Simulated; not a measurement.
# Na2F4H2, PBE: a self-consistent calculation at fixed positions

Program: an electronic-structure code (development build), plane waves with its own PAW datasets. The cell is a slab in vacuum. It was generated, and needn't be a real material.

## Input

Lengths are in Å, energies in eV and positions fractional. Keys for the starting density, mixing and convergence are left out.

```yaml
crystal:
  lattice:
    - [5.329029, 0.0, 0.0]
    - [1.350793, -3.357348, 0.0]
    - [0.0, 0.0, 21.96381892]
  atoms:
    - { symbol: Na, position: [0.944994, 0.88935, 0.3870001] }
    - { symbol: Na, position: [0.85596, 0.411991, 0.53006727] }
    - { symbol: F, position: [0.153616, 0.261765, 0.45932461] }
    - { symbol: F, position: [0.026152, 0.859247, 0.59386793] }
    - { symbol: F, position: [0.665398, 0.023697, 0.4792712] }
    - { symbol: F, position: [0.548796, 0.585016, 0.61299991] }
    - { symbol: H, position: [0.377818, 0.225062, 0.46549102] }
    - { symbol: H, position: [0.272114, 0.739346, 0.60307539] }
kpoints:
  mp_grid: { grid: [4, 5, 1], shift: [0.0, 0.5, 0.0] }
magnetization:
  spin_polarized: false
scf:
  occupations: { method: fermi_dirac, width: 0.0592 }
  lower_state_search: "off"
hamiltonian:
  pseudopotentials: { kind: paw }
  xc: pbe
efield:
  axis: 3
  dipole_correction: true
basis:
  ecutwfc: 420
```

## Result

- Free energy: -6239.9413 eV per cell, -779.9927 eV per atom (its zero depends on the PAW datasets)
- Energy extrapolated to zero smearing: -6239.9083 eV per cell
- Valence electrons: 48
- k-points at the start of the run: 11
- Spin: not polarised

Electrons near each atom are the smooth valence density's integral over a sphere (radii in Å: Na 1.40, F 0.96, H 0.66). The spheres may overlap, only waves up to 11 Å⁻¹ are summed, and the values aren't ionic charges.

| Atom | Electrons |
|---|---|
| Na 1 | 8.14 |
| Na 2 | 8.39 |
| F 3 | 6.72 |
| F 4 | 6.66 |
| F 5 | 6.67 |
| F 6 | 6.54 |
| H 7 | 0.64 |
| H 8 | 0.59 |

Long-wave Fourier components of the smooth valence density, as its integral over the cell times exp(-iG·r), in electrons:

| h k l | d, Å | Re | Im |
|---|---|---|---|
| 0 0 1 | 21.964 | -42.0 | 2.19 |
| 0 0 2 | 10.982 | 26.8 | -3.42 |
| 0 0 3 | 7.321 | -9.27 | 2.89 |
| 0 0 4 | 5.491 | -3.60 | -0.50 |
| 1 0 0 | 4.944 | 12.0 | 8.80 |
| 1 0 1 | 4.823 | -11.0 | -12.7 |
| 1 0 -1 | 4.823 | -10.0 | -3.33 |
| 1 0 2 | 4.508 | 7.87 | 12.3 |
| 1 0 -2 | 4.508 | 5.15 | -0.19 |
| 0 0 5 | 4.393 | 7.89 | -2.87 |
| 1 0 3 | 4.097 | -4.22 | -7.46 |
| 1 0 -3 | 4.097 | 1.34 | -0.56 |
| 1 0 4 | 3.674 | 1.56 | 0.58 |
| 1 0 -4 | 3.674 | -7.56 | 5.34 |

This state isn't known to be the ground state.
